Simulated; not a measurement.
# EuCl2, PBE: a self-consistent calculation at fixed positions

Program: an electronic-structure code (development build), plane waves with its own PAW datasets. The cell is a known structure type with other elements put in, at an estimated volume. It was generated, and needn't be a real material.

## Input

Lengths are in Å, energies in eV and positions fractional. Keys for the starting density, mixing and convergence are left out.

```yaml
crystal:
  lattice:
    - [0.0, 3.37983713, 3.37983713]
    - [3.37983713, 0.0, 3.37983713]
    - [3.37983713, 3.37983713, 0.0]
  atoms:
    - { symbol: Eu, position: [0.0, 0.0, 0.0], spin: 7.0 }
    - { symbol: Cl, position: [0.25, 0.25, 0.25] }
    - { symbol: Cl, position: [0.75, 0.75, 0.75] }
kpoints:
  mp_grid: { grid: [5, 5, 5], shift: [0.0, 0.0, 0.0] }
magnetization:
  spin_polarized: true
scf:
  occupations: { method: gaussian, width: 0.0886 }
hamiltonian:
  pseudopotentials: { kind: paw }
  xc: pbe
basis:
  ecutwfc: 420
```

## Result

- Free energy: -10932.5361 eV per cell, -3644.1787 eV per atom (its zero depends on the PAW datasets)
- Energy extrapolated to zero smearing: -10932.5361 eV per cell
- Valence electrons: 31
- k-points at the start of the run: 10
- Spin: collinear
- Total spin moment of the cell: about 7.0 μB

Electrons near each atom are the smooth valence density's integral over a sphere (radii in Å: Eu 1.40, Cl 1.28). The spheres may overlap, only waves up to 11 Å⁻¹ are summed, and the values aren't ionic charges. The spin moments are the program's own, from other spheres that don't overlap.

| Atom | Electrons | Spin moment, μB |
|---|---|---|
| Eu 1 | 14.83 | 6.85 |
| Cl 2 | 6.29 | -0.01 |
| Cl 3 | 6.29 | -0.01 |

Long-wave Fourier components of the smooth valence density, as the integral over the cell of the density times exp(-iG·r), in electrons:

| h k l | d, Å | Re | Im |
|---|---|---|---|
| 0 1 0 | 3.903 | 11.8 | 0.00 |
| 1 0 0 | 3.903 | 11.8 | 0.00 |
| 0 0 1 | 3.903 | 11.8 | 0.00 |
| 1 1 1 | 3.903 | 11.8 | 0.00 |
| 0 1 1 | 3.380 | 2.49 | 0.00 |
| 1 0 1 | 3.380 | 2.49 | 0.00 |
| 1 1 0 | 3.380 | 2.49 | 0.00 |
| 0 1 -1 | 2.390 | 12.5 | 0.00 |
| 1 0 -1 | 2.390 | 12.5 | 0.00 |
| 1 2 1 | 2.390 | 12.5 | 0.00 |
| 1 -1 0 | 2.390 | 12.5 | 0.00 |
| 2 1 1 | 2.390 | 12.5 | 0.00 |
| 1 1 2 | 2.390 | 12.5 | 0.00 |
| 0 1 2 | 2.038 | 6.26 | 0.00 |

This state isn't known to be the ground state.
